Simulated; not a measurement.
# Mo5Se8Tl, a composed functional: a self-consistent calculation at fixed positions

Program: an electronic-structure code (development build), plane waves with its own PAW datasets. The cell is a known structure type with other elements put in, at an estimated volume. It was generated, and needn't be a real material.

## Input

Lengths are in Å, energies in eV and positions fractional. Keys for the starting density, mixing and convergence are left out.

```yaml
crystal:
  lattice:
    - [0.0, 3.484577, 0.0]
    - [9.227252, -1.742289, 0.0]
    - [2.17032, 0.0, -8.6853]
  atoms:
    - { symbol: Mo, position: [0.5, 0.0, 0.5] }
    - { symbol: Se, position: [0.2583, 0.5166, 0.6582] }
    - { symbol: Se, position: [0.7417, 0.4834, 0.3418] }
    - { symbol: Se, position: [0.5849, 0.1698, 0.6849] }
    - { symbol: Se, position: [0.4151, 0.8302, 0.3151] }
    - { symbol: Mo, position: [0.149, 0.298, 0.5045] }
    - { symbol: Mo, position: [0.851, 0.702, 0.4955] }
    - { symbol: Tl, position: [0.0, 0.0, 0.0] }
    - { symbol: Se, position: [0.6595, 0.319, 0.9979] }
    - { symbol: Se, position: [0.3405, 0.681, 0.0021] }
    - { symbol: Mo, position: [0.79, 0.58, 0.8521] }
    - { symbol: Mo, position: [0.21, 0.42, 0.1479] }
    - { symbol: Se, position: [0.9278, 0.8556, 0.6822] }
    - { symbol: Se, position: [0.0722, 0.1444, 0.3178] }
kpoints:
  mp_grid: { grid: [5, 2, 2], shift: [0.5, 0.5, 0.0] }
magnetization:
  spin_polarized: false
scf:
  occupations: { method: fermi_dirac }
  lower_state_search: "off"
hamiltonian:
  pseudopotentials: { kind: paw }
  xc:
    exchange: { pbe: { weight: 1.0, kappa: 1.287, mu: 0.1959 } }
    correlation: pbe
basis:
  ecutwfc: 420
```

## Result

- Free energy: -79825.4119 eV per cell, -5701.8151 eV per atom (its zero depends on the PAW datasets)
- Energy extrapolated to zero smearing: -79825.2912 eV per cell
- Valence electrons: 211
- k-points at the start of the run: 10
- Spin: not polarised

Electrons near each atom are the smooth valence density's integral over a sphere (radii in Å: Mo 1.40, Se 1.40, Tl 1.40). The spheres may overlap, only waves up to 11 Å⁻¹ are summed, and the values aren't ionic charges.

| Atom | Electrons |
|---|---|
| Mo 1 | 12.81 |
| Se 2 | 15.24 |
| Se 3 | 15.24 |
| Se 4 | 15.23 |
| Se 5 | 15.23 |
| Mo 6 | 12.81 |
| Mo 7 | 12.81 |
| Tl 8 | 11.13 |
| Se 9 | 15.24 |
| Se 10 | 15.24 |
| Mo 11 | 12.81 |
| Mo 12 | 12.81 |
| Se 13 | 15.31 |
| Se 14 | 15.31 |

Long-wave Fourier components of the smooth valence density, as the integral over the cell of the density times exp(-iG·r), in electrons:

| h k l | d, Å | Re | Im |
|---|---|---|---|
| 0 1 0 | 8.952 | -15.2 | 0.00 |
| 0 0 1 | 8.685 | -22.2 | 0.00 |
| 0 1 1 | 7.161 | -24.9 | 0.00 |
| 0 1 -1 | 5.593 | -7.58 | 0.00 |
| 0 2 0 | 4.476 | 2.10 | 0.00 |
| 0 2 1 | 4.441 | 15.2 | 0.00 |
| 0 0 2 | 4.343 | 14.8 | 0.00 |
| 0 1 2 | 4.342 | -9.86 | 0.00 |
| 0 2 -1 | 3.636 | -14.5 | 0.00 |
| 0 1 -2 | 3.581 | 5.78 | 0.00 |
| 0 2 2 | 3.581 | -0.13 | 0.00 |
| 1 -1 0 | 3.420 | 0.75 | 0.00 |
| 1 0 0 | 3.420 | 0.76 | 0.00 |
| 1 0 1 | 3.234 | -17.4 | 0.00 |

This state isn't known to be the ground state.
